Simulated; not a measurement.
# Ru2B2, PBE: a self-consistent calculation at fixed positions

Program: an electronic-structure code (development build), plane waves with its own PAW datasets. The cell is a known structure type with other elements put in, at an estimated volume. It was generated, and needn't be a real material.

## Input

Lengths are in Å, energies in eV and positions fractional. Keys for the starting density, mixing and convergence are left out.

```yaml
crystal:
  lattice:
    - [3.062917, 0.0, 0.0]
    - [1.531459, -3.872365, 0.0]
    - [0.0, 0.0, -3.10585]
  atoms:
    - { symbol: Ru, position: [0.146, 0.708, 0.75] }
    - { symbol: Ru, position: [0.854, 0.292, 0.25] }
    - { symbol: B, position: [0.44, 0.12, 0.75] }
    - { symbol: B, position: [0.56, 0.88, 0.25] }
kpoints:
  mp_grid: { grid: [6, 5, 6], shift: [0.5, 0.5, 0.5] }
magnetization:
  spin_polarized: false
scf:
  occupations: { method: fermi_dirac }
  lower_state_search: "off"
hamiltonian:
  pseudopotentials: { kind: paw }
  xc: pbe
basis:
  ecutwfc: 420
```

## Result

- Free energy: -12069.4250 eV per cell, -3017.3562 eV per atom (its zero depends on the PAW datasets)
- Energy extrapolated to zero smearing: -12069.3585 eV per cell
- Valence electrons: 38
- k-points at the start of the run: 45
- Spin: not polarised

Electrons near each atom are the smooth valence density's integral over a sphere (radii in Å: Ru 1.40, B 1.15). The spheres may overlap, only waves up to 11 Å⁻¹ are summed, and the values aren't ionic charges.

| Atom | Electrons |
|---|---|
| Ru 1 | 15.75 |
| Ru 2 | 15.75 |
| B 3 | 3.44 |
| B 4 | 3.44 |

Long-wave Fourier components of the smooth valence density, as its integral over the cell times exp(-iG·r), in electrons:

| h k l | d, Å | Re | Im |
|---|---|---|---|
| 0 1 0 | 3.872 | -3.35 | 0.00 |
| 1 0 0 | 2.848 | 8.84 | 0.00 |
| 1 1 0 | 2.848 | 8.84 | 0.00 |
| 0 1 1 | 2.423 | -13.5 | 0.00 |
| 0 1 -1 | 2.423 | 13.5 | 0.00 |
| 1 0 1 | 2.099 | 10.3 | 0.00 |
| 1 0 -1 | 2.099 | -10.3 | 0.00 |
| 1 1 1 | 2.099 | -10.3 | 0.00 |
| 1 1 -1 | 2.099 | 10.3 | 0.00 |
| 1 -1 0 | 1.974 | -10.8 | 0.00 |
| 1 2 0 | 1.974 | -10.8 | 0.00 |
| 0 2 0 | 1.936 | -9.38 | 0.00 |
| 1 -1 1 | 1.666 | 3.36 | 0.00 |
| 1 -1 -1 | 1.666 | -3.36 | 0.00 |

This state isn't known to be the ground state.
